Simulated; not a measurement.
# Ho2PtSi4Al6, a composed functional: a self-consistent calculation at fixed positions

Program: an electronic-structure code (development build), plane waves with its own PAW datasets. The cell is a known structure type with other elements put in, at an estimated volume. It was generated, and needn't be a real material.

## Input

Lengths are in Å, energies in eV and positions fractional. Keys for the starting density, mixing and convergence are left out.

```yaml
crystal:
  lattice:
    - [4.17532, 0.0, 0.0]
    - [-2.08766, 3.615936, 0.0]
    - [-2.08766, 1.205309, 17.069229]
  atoms:
    - { symbol: Ho, position: [0.4336, 0.5664, 0.3009] }
    - { symbol: Ho, position: [0.5664, 0.4336, 0.6991] }
    - { symbol: Pt, position: [0.0, 0.0, 0.0] }
    - { symbol: Si, position: [0.13524, 0.86476, 0.40572] }
    - { symbol: Si, position: [0.86476, 0.13524, 0.59428] }
    - { symbol: Si, position: [0.7335, 0.2665, 0.2004] }
    - { symbol: Si, position: [0.2665, 0.7335, 0.7996] }
    - { symbol: Al, position: [0.8149, 0.1851, 0.4446] }
    - { symbol: Al, position: [0.1851, 0.8149, 0.5554] }
    - { symbol: Al, position: [0.68168, 0.31832, 0.04494] }
    - { symbol: Al, position: [0.31832, 0.68168, 0.95506] }
    - { symbol: Al, position: [0.04966, 0.95034, 0.14898] }
    - { symbol: Al, position: [0.95034, 0.04966, 0.85102] }
kpoints:
  mp_grid: { grid: [5, 5, 1], shift: [0.0, 0.0, 0.5] }
magnetization:
  spin_polarized: false
scf:
  occupations: { method: fermi_dirac, width: 0.0457 }
  lower_state_search: standard
hamiltonian:
  pseudopotentials: { kind: paw }
  xc: { exchange: r2scan, correlation: pbesol }
basis:
  ecutwfc: 500
```

## Result

- Free energy: -41056.2911 eV per cell, -3158.1762 eV per atom (its zero depends on the PAW datasets)
- Energy extrapolated to zero smearing: -41056.1292 eV per cell
- Valence electrons: 94
- k-points at the start of the run: 9
- Spin: not polarised

Electrons near each atom are the smooth valence density's integral over a sphere (radii in Å: Ho 1.40, Pt 1.40, Si 1.40, Al 1.40). The spheres may overlap, only waves up to 11 Å⁻¹ are summed, and the values aren't ionic charges.

| Atom | Electrons |
|---|---|
| Ho 1 | 18.87 |
| Ho 2 | 18.87 |
| Pt 3 | 17.44 |
| Si 4 | 3.58 |
| Si 5 | 3.58 |
| Si 6 | 3.50 |
| Si 7 | 3.50 |
| Al 8 | 2.15 |
| Al 9 | 2.15 |
| Al 10 | 2.31 |
| Al 11 | 2.31 |
| Al 12 | 2.13 |
| Al 13 | 2.13 |

Long-wave Fourier components of the smooth valence density, as its integral over the cell times exp(-iG·r), in electrons:

| h k l | d, Å | Re | Im |
|---|---|---|---|
| 0 0 1 | 17.069 | 4.23 | 0.00 |
| 0 0 2 | 8.535 | -11.1 | 0.00 |
| 0 0 3 | 5.690 | 38.8 | 0.00 |
| 0 0 4 | 4.267 | 21.1 | 0.00 |
| 0 1 0 | 3.607 | -11.2 | 0.00 |
| 1 0 0 | 3.607 | -11.2 | 0.00 |
| 1 -1 -1 | 3.607 | -11.2 | 0.00 |
| 0 1 1 | 3.580 | 28.0 | 0.00 |
| 1 0 -1 | 3.580 | 28.0 | 0.00 |
| 1 -1 0 | 3.580 | 28.0 | 0.00 |
| 0 1 -1 | 3.480 | 9.50 | 0.00 |
| 1 0 1 | 3.480 | 9.50 | 0.00 |
| 1 -1 -2 | 3.480 | 9.53 | 0.00 |
| 0 0 5 | 3.414 | -10.5 | 0.00 |

This state isn't known to be the ground state.
